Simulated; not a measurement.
# Ni4Ti2Sn2, r2SCAN: a self-consistent calculation at fixed positions

Program: an electronic-structure code (development build), plane waves with its own PAW datasets. The cell is strained, with displaced atoms. It was generated, and needn't be a real material.

## Input

Lengths are in Å, energies in eV and positions fractional. Keys for the starting density, mixing and convergence are left out.

```yaml
crystal:
  lattice:
    - [-3.080212, -0.001753, 3.042281]
    - [3.032283, -0.00517, 2.994352]
    - [-0.003417, 6.131515, -0.006923]
  atoms:
    - { symbol: Ni, position: [0.98969, 0.496161, 0.234251] }
    - { symbol: Ni, position: [0.504605, 0.005529, 0.778389] }
    - { symbol: Ni, position: [0.018061, 0.535095, 0.773312] }
    - { symbol: Ni, position: [0.511187, 0.968722, 0.247125] }
    - { symbol: Ti, position: [0.999913, 0.997368, 0.530727] }
    - { symbol: Ti, position: [0.503516, 0.512744, 0.996413] }
    - { symbol: Sn, position: [0.018879, 0.98692, 0.98759] }
    - { symbol: Sn, position: [0.494709, 0.478734, 0.485928] }
kpoints:
  mp_grid: { grid: [4, 4, 3], shift: [0.0, 0.0, 0.5] }
magnetization:
  spin_polarized: false
scf:
  occupations: { method: fermi_dirac }
  lower_state_search: "off"
hamiltonian:
  pseudopotentials: { kind: paw }
  xc: r2scan
basis:
  ecutwfc: 500
```

## Result

- Free energy: -40469.9758 eV per cell, -5058.7470 eV per atom (its zero depends on the PAW datasets)
- Energy extrapolated to zero smearing: -40469.8888 eV per cell
- Valence electrons: 124
- k-points at the start of the run: 26
- Spin: not polarised

Electrons near each atom are the smooth valence density's integral over a sphere (radii in Å: Ni 1.38, Ti 1.40, Sn 1.40). The spheres may overlap, only waves up to 11 Å⁻¹ are summed, and the values aren't ionic charges.

| Atom | Electrons |
|---|---|
| Ni 1 | 17.79 |
| Ni 2 | 17.94 |
| Ni 3 | 18.00 |
| Ni 4 | 17.82 |
| Ti 5 | 10.89 |
| Ti 6 | 11.13 |
| Sn 7 | 12.75 |
| Sn 8 | 12.52 |

Long-wave Fourier components of the smooth valence density, as the integral over the cell of the density times exp(-iG·r), in electrons:

| h k l | d, Å | Re | Im |
|---|---|---|---|
| 0 0 1 | 6.131 | 7.59 | 1.75 |
| 1 0 0 | 4.329 | -0.17 | -0.59 |
| 0 1 0 | 4.261 | 0.15 | 5.91 |
| 1 0 -1 | 3.538 | -0.34 | -3.66 |
| 1 0 1 | 3.535 | 6.19 | 2.32 |
| 0 1 -1 | 3.503 | 1.88 | -0.49 |
| 0 1 1 | 3.495 | 1.12 | 6.29 |
| 0 0 2 | 3.066 | -22.9 | 5.92 |
| 1 -1 0 | 3.056 | -23.5 | -0.66 |
| 1 1 0 | 3.018 | -23.1 | 2.88 |
| 1 -1 1 | 2.736 | -1.25 | 0.79 |
| 1 -1 -1 | 2.734 | -10.2 | -1.69 |
| 1 1 -1 | 2.710 | 2.34 | -3.91 |
| 1 1 1 | 2.705 | -13.1 | 0.56 |

This state isn't known to be the ground state. Spin polarisation was switched off, and a magnetic state may lie much lower.
